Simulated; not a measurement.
# WSr2O6Co, PBE: a self-consistent calculation at fixed positions

Program: an electronic-structure code (development build), plane waves with its own PAW datasets. The cell is strained, with displaced atoms. It was generated, and needn't be a real material.

## Input

Lengths are in Å, energies in eV and positions fractional. Keys for the starting density, mixing and convergence are left out.

```yaml
crystal:
  lattice:
    - [0.002868, 3.937182, 3.943949]
    - [3.937505, -0.000736, 3.947552]
    - [3.936326, 3.939607, 0.000443]
  atoms:
    - { symbol: W, position: [0.007776, 0.998595, 0.995137] }
    - { symbol: Sr, position: [0.254443, 0.250281, 0.2508] }
    - { symbol: Sr, position: [0.753561, 0.742153, 0.758755] }
    - { symbol: O, position: [0.756333, 0.250299, 0.246791] }
    - { symbol: O, position: [0.249892, 0.750008, 0.254216] }
    - { symbol: O, position: [0.249233, 0.752771, 0.749564] }
    - { symbol: O, position: [0.744316, 0.252723, 0.743601] }
    - { symbol: O, position: [0.243867, 0.253577, 0.7584] }
    - { symbol: O, position: [0.74828, 0.755469, 0.249448] }
    - { symbol: Co, position: [0.48996, 0.506319, 0.502617] }
kpoints:
  mp_grid: { grid: [4, 4, 4], shift: [0.0, 0.0, 0.0] }
magnetization:
  spin_polarized: false
scf:
  occupations: { method: fermi_dirac }
  lower_state_search: "off"
hamiltonian:
  pseudopotentials: { kind: paw }
  xc: pbe
basis:
  ecutwfc: 420
```

## Result

- Free energy: -26011.6117 eV per cell, -2601.1612 eV per atom (its zero depends on the PAW datasets)
- Energy extrapolated to zero smearing: -26011.5481 eV per cell
- Valence electrons: 87
- k-points at the start of the run: 36
- Spin: not polarised

Electrons near each atom are the smooth valence density's integral over a sphere (radii in Å: W 1.40, Sr 1.40, O 0.95, Co 1.39). The spheres may overlap, only waves up to 11 Å⁻¹ are summed, and the values aren't ionic charges.

| Atom | Electrons |
|---|---|
| W 1 | 13.15 |
| Sr 2 | 8.03 |
| Sr 3 | 8.03 |
| O 4 | 5.71 |
| O 5 | 5.73 |
| O 6 | 5.74 |
| O 7 | 5.70 |
| O 8 | 5.74 |
| O 9 | 5.71 |
| Co 10 | 17.38 |

Long-wave Fourier components of the smooth valence density, as its integral over the cell times exp(-iG·r), in electrons:

| h k l | d, Å | Re | Im |
|---|---|---|---|
| 0 1 0 | 4.551 | -4.83 | 0.63 |
| 1 1 1 | 4.550 | -5.11 | -0.20 |
| 0 0 1 | 4.550 | -4.17 | 0.50 |
| 1 0 0 | 4.546 | -4.37 | -1.35 |
| 1 1 0 | 3.946 | 21.2 | -0.17 |
| 1 0 1 | 3.939 | 21.2 | 0.84 |
| 0 1 1 | 3.936 | 21.2 | -0.93 |
| 0 1 -1 | 2.789 | 18.4 | 0.02 |
| 1 2 1 | 2.788 | 18.4 | 0.31 |
| 2 1 1 | 2.786 | 18.4 | -0.57 |
| 1 0 -1 | 2.785 | 18.4 | 0.40 |
| 1 1 2 | 2.785 | 18.4 | -1.11 |
| 1 -1 0 | 2.783 | 18.3 | 0.73 |
| 1 2 0 | 2.379 | -5.55 | 0.04 |

This state isn't known to be the ground state.
